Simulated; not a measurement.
# S4SnCdCu2, PBE: a self-consistent calculation at fixed positions

Program: an electronic-structure code (development build), plane waves with its own PAW datasets. The cell is a known structure type with other elements put in, then strained and with its atoms displaced. It was generated, and needn't be a real material.

## Input

Lengths are in Å, energies in eV and positions fractional. Keys for the starting density, mixing and convergence are left out.

```yaml
crystal:
  lattice:
    - [0.010444, 5.612863, -0.012796]
    - [5.58869, 0.010444, 0.12848]
    - [2.673989, 2.82416, -5.544011]
  atoms:
    - { symbol: S, position: [0.402285, 0.372102, 0.734633] }
    - { symbol: S, position: [0.601888, 0.124914, 0.276223] }
    - { symbol: S, position: [0.856396, 0.877492, 0.737855] }
    - { symbol: S, position: [0.120042, 0.594312, 0.26064] }
    - { symbol: Sn, position: [0.506007, 0.524948, 0.992257] }
    - { symbol: Cd, position: [0.996234, 0.995871, 0.986248] }
    - { symbol: Cu, position: [0.744305, 0.229398, 0.495728] }
    - { symbol: Cu, position: [0.231934, 0.762915, 0.495158] }
kpoints:
  mp_grid: { grid: [4, 4, 3], shift: [0.0, 0.5, 0.0] }
magnetization:
  spin_polarized: false
scf:
  occupations: { method: fermi_dirac }
  lower_state_search: "off"
hamiltonian:
  pseudopotentials: { kind: paw }
  xc: pbe
basis:
  ecutwfc: 420
```

## Result

- Free energy: -31140.0413 eV per cell, -3892.5052 eV per atom (its zero depends on the PAW datasets)
- Energy extrapolated to zero smearing: -31140.0387 eV per cell
- Valence electrons: 96
- k-points at the start of the run: 24
- Spin: not polarised

Electrons near each atom are the smooth valence density's integral over a sphere (radii in Å: S 1.32, Sn 1.40, Cd 1.40, Cu 1.40). The spheres may overlap, only waves up to 11 Å⁻¹ are summed, and the values aren't ionic charges.

| Atom | Electrons |
|---|---|
| S 1 | 5.35 |
| S 2 | 5.39 |
| S 3 | 5.53 |
| S 4 | 5.43 |
| Sn 5 | 12.41 |
| Cd 6 | 18.75 |
| Cu 7 | 18.73 |
| Cu 8 | 18.42 |

Long-wave Fourier components of the smooth valence density, as its integral over the cell times exp(-iG·r), in electrons:

| h k l | d, Å | Re | Im |
|---|---|---|---|
| 0 0 1 | 5.597 | -7.81 | 1.08 |
| 0 1 0 | 5.090 | 9.23 | 1.44 |
| 1 0 1 | 5.027 | 3.64 | 0.74 |
| 1 0 0 | 5.008 | 6.03 | 1.43 |
| 0 1 1 | 4.909 | 1.67 | 3.93 |
| 1 1 1 | 3.966 | -6.81 | -3.34 |
| 1 -1 0 | 3.951 | -6.62 | -0.63 |
| 1 -1 1 | 3.283 | 53.0 | 17.0 |
| 1 1 0 | 3.281 | 51.8 | 14.0 |
| 1 1 2 | 3.193 | 52.2 | -4.59 |
| 1 -1 -1 | 3.175 | 51.8 | -11.3 |
| 0 1 -1 | 3.170 | 2.70 | 0.72 |
| 1 0 2 | 3.114 | 6.82 | 1.79 |
| 1 0 -1 | 3.101 | 5.60 | 0.04 |

This state isn't known to be the ground state.
